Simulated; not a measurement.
# TbRh2Si2, PBE: a self-consistent calculation at fixed positions

Program: an electronic-structure code (development build), plane waves with its own PAW datasets. The cell is strained, with displaced atoms. It was generated, and needn't be a real material.

## Input

Lengths are in Å, energies in eV and positions fractional. Keys for the starting density, mixing and convergence are left out.

```yaml
crystal:
  lattice:
    - [0.001307, 4.12343, 0.102935]
    - [3.820668, 0.001307, -0.092445]
    - [2.02511, 1.935297, -5.005679]
  atoms:
    - { symbol: Tb, position: [0.005057, 0.960838, 0.986519] }
    - { symbol: Rh, position: [0.766096, 0.284148, 0.473083] }
    - { symbol: Rh, position: [0.239749, 0.761253, 0.482497] }
    - { symbol: Si, position: [0.388627, 0.356081, 0.25649] }
    - { symbol: Si, position: [0.623145, 0.601988, 0.775645] }
kpoints:
  mp_grid: { grid: [5, 5, 4], shift: [0.5, 0.0, 0.0] }
magnetization:
  spin_polarized: false
scf:
  occupations: { method: fermi_dirac }
  lower_state_search: "off"
hamiltonian:
  pseudopotentials: { kind: paw }
  xc: pbe
basis:
  ecutwfc: 420
```

## Result

- Free energy: -24020.5564 eV per cell, -4804.1113 eV per atom (its zero depends on the PAW datasets)
- Energy extrapolated to zero smearing: -24020.1394 eV per cell
- Valence electrons: 61
- k-points at the start of the run: 51
- Spin: not polarised

Electrons near each atom are the smooth valence density's integral over a sphere (radii in Å: Tb 1.40, Rh 1.40, Si 1.40). The spheres may overlap, only waves up to 11 Å⁻¹ are summed, and the values aren't ionic charges.

| Atom | Electrons |
|---|---|
| Tb 1 | 16.96 |
| Rh 2 | 16.67 |
| Rh 3 | 16.73 |
| Si 4 | 4.43 |
| Si 5 | 3.76 |

Long-wave Fourier components of the smooth valence density, as its integral over the cell times exp(-iG·r), in electrons:

| h k l | d, Å | Re | Im |
|---|---|---|---|
| 0 0 1 | 5.002 | -12.5 | -2.71 |
| 1 0 0 | 3.878 | 13.1 | -0.37 |
| 1 0 1 | 3.743 | 9.65 | 0.92 |
| 0 1 1 | 3.624 | 11.1 | 4.25 |
| 0 1 0 | 3.512 | 8.66 | 3.14 |
| 1 1 1 | 2.804 | -7.77 | 3.67 |
| 1 -1 0 | 2.797 | -7.72 | -5.87 |
| 1 0 -1 | 2.658 | 9.28 | -0.83 |
| 0 1 2 | 2.572 | 9.88 | 4.06 |
| 1 0 2 | 2.530 | 11.1 | 1.31 |
| 1 -1 -1 | 2.516 | 27.4 | -3.78 |
| 0 0 2 | 2.501 | 25.8 | 6.89 |
| 0 1 -1 | 2.455 | 11.9 | 1.25 |
| 1 1 2 | 2.446 | 26.3 | 5.65 |

This state isn't known to be the ground state.
